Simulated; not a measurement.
# O6Bi2Ag2, PBE: a self-consistent calculation at fixed positions

Program: an electronic-structure code (development build), plane waves with its own PAW datasets. The cell is strained, with displaced atoms. It was generated, and needn't be a real material.

## Input

Lengths are in Å, energies in eV and positions fractional. Keys for the starting density, mixing and convergence are left out.

```yaml
crystal:
  lattice:
    - [5.513343, 0.010944, -0.00585]
    - [-2.747193, 4.773734, 0.003367]
    - [-0.01189, -3.185649, 5.245708]
  atoms:
    - { symbol: O, position: [0.559602, 0.523157, 0.820543] }
    - { symbol: O, position: [0.32465, 0.835575, 0.796517] }
    - { symbol: O, position: [0.900167, 0.198591, 0.743629] }
    - { symbol: O, position: [0.453498, 0.534548, 0.21961] }
    - { symbol: O, position: [0.698144, 0.161018, 0.201678] }
    - { symbol: O, position: [0.058096, 0.79099, 0.22752] }
    - { symbol: Bi, position: [0.31753, 0.655589, 0.002178] }
    - { symbol: Bi, position: [0.655464, 0.310533, 0.996525] }
    - { symbol: Ag, position: [0.142326, 0.273312, 0.4005] }
    - { symbol: Ag, position: [0.890715, 0.745847, 0.594361] }
kpoints:
  mp_grid: { grid: [4, 5, 4], shift: [0.5, 0.5, 0.0] }
magnetization:
  spin_polarized: false
scf:
  occupations: { method: fermi_dirac }
  lower_state_search: "off"
hamiltonian:
  pseudopotentials: { kind: paw }
  xc: pbe
basis:
  ecutwfc: 420
```

## Result

- Free energy: -43366.8986 eV per cell, -4336.6899 eV per atom (its zero depends on the PAW datasets)
- Energy extrapolated to zero smearing: -43366.8764 eV per cell
- Valence electrons: 104
- k-points at the start of the run: 40
- Spin: not polarised

Electrons near each atom are the smooth valence density's integral over a sphere (radii in Å: O 0.95, Bi 1.40, Ag 1.40). The spheres may overlap, only waves up to 11 Å⁻¹ are summed, and the values aren't ionic charges.

| Atom | Electrons |
|---|---|
| O 1 | 5.72 |
| O 2 | 5.82 |
| O 3 | 5.62 |
| O 4 | 5.70 |
| O 5 | 5.80 |
| O 6 | 5.63 |
| Bi 7 | 13.53 |
| Bi 8 | 13.52 |
| Ag 9 | 17.96 |
| Ag 10 | 17.91 |

Long-wave Fourier components of the smooth valence density, as its integral over the cell times exp(-iG·r), in electrons:

| h k l | d, Å | Re | Im |
|---|---|---|---|
| 0 0 1 | 5.246 | 3.42 | -0.70 |
| 1 0 0 | 4.575 | 6.57 | -1.18 |
| 0 1 -1 | 4.573 | 6.30 | -1.73 |
| 1 -1 0 | 4.565 | 5.76 | 1.42 |
| 1 0 -1 | 4.091 | -19.2 | 0.89 |
| 0 1 0 | 4.085 | -13.8 | 1.19 |
| 1 -1 1 | 4.074 | -18.4 | -1.42 |
| 1 -1 -1 | 3.038 | -29.1 | 1.98 |
| 0 1 -2 | 3.037 | -28.3 | 2.54 |
| 1 0 1 | 3.036 | -35.1 | 1.11 |
| 1 1 -1 | 2.763 | 26.8 | -1.70 |
| 2 -1 0 | 2.757 | 27.9 | -4.78 |
| 1 -2 1 | 2.754 | 23.4 | -1.55 |
| 1 0 -2 | 2.632 | -16.4 | 2.96 |

This state isn't known to be the ground state.
